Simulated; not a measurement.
# Si2CePt2, PBE +U: a self-consistent calculation at fixed positions

Program: an electronic-structure code (development build), plane waves with its own PAW datasets. The cell is a known structure type with other elements put in, at an estimated volume. It was generated, and needn't be a real material.

## Input

Lengths are in Å, energies in eV and positions fractional. Keys for the starting density, mixing and convergence are left out.

```yaml
crystal:
  lattice:
    - [0.0, 4.354365, 0.0]
    - [4.354365, 0.0, 0.0]
    - [2.177182, 2.177182, -4.988829]
  atoms:
    - { symbol: Si, position: [0.375, 0.375, 0.25] }
    - { symbol: Si, position: [0.625, 0.625, 0.75] }
    - { symbol: Ce, position: [0.0, 0.0, 0.0] }
    - { symbol: Pt, position: [0.75, 0.25, 0.5] }
    - { symbol: Pt, position: [0.25, 0.75, 0.5] }
kpoints:
  mp_grid: { grid: [5, 5, 4], shift: [0.0, 0.0, 0.5] }
magnetization:
  spin_polarized: false
scf:
  occupations: { method: fermi_dirac }
hamiltonian:
  pseudopotentials: { kind: paw }
  xc: pbe
  hubbard:
    projectors: all-electron-ortho-atomic
    sites: [{ species: Pt, l: d, u_eff: 2.89 }]
basis:
  ecutwfc: 420
```

## Result

- Free energy: -32895.6691 eV per cell, -6579.1338 eV per atom (its zero depends on the PAW datasets)
- Energy extrapolated to zero smearing: -32895.5442 eV per cell
- Valence electrons: 56
- k-points at the start of the run: 30
- Spin: not polarised

Electrons near each atom are the smooth valence density's integral over a sphere (radii in Å: Si 1.40, Ce 1.40, Pt 1.40). The spheres may overlap, only waves up to 11 Å⁻¹ are summed, and the values aren't ionic charges.

| Atom | Electrons |
|---|---|
| Si 1 | 3.55 |
| Si 2 | 3.55 |
| Ce 3 | 9.23 |
| Pt 4 | 17.17 |
| Pt 5 | 17.17 |

Eigenvalues of the Hubbard occupation matrices (for one spin):

- Pt 4 5d: 0.90 0.90 0.90 0.92 0.94
- Pt 5 5d: 0.90 0.90 0.90 0.92 0.94

Long-wave Fourier components of the smooth valence density, as its integral over the cell times exp(-iG·r), in electrons:

| h k l | d, Å | Re | Im |
|---|---|---|---|
| 0 0 1 | 4.989 | -21.6 | 0.00 |
| 0 1 1 | 3.991 | 3.94 | 0.00 |
| 1 0 1 | 3.991 | 3.94 | 0.00 |
| 0 1 0 | 3.991 | 3.94 | 0.00 |
| 1 0 0 | 3.991 | 3.94 | 0.00 |
| 1 1 1 | 3.079 | -15.4 | 0.00 |
| 1 -1 0 | 3.079 | -15.4 | 0.00 |
| 0 1 2 | 2.643 | 4.44 | 0.00 |
| 0 1 -1 | 2.643 | 4.44 | 0.00 |
| 1 0 2 | 2.643 | 4.44 | 0.00 |
| 1 0 -1 | 2.643 | 4.44 | 0.00 |
| 1 1 0 | 2.620 | 22.4 | 0.00 |
| 1 1 2 | 2.620 | 22.4 | 0.00 |
| 1 -1 1 | 2.620 | 22.4 | 0.00 |

This state isn't known to be the ground state.
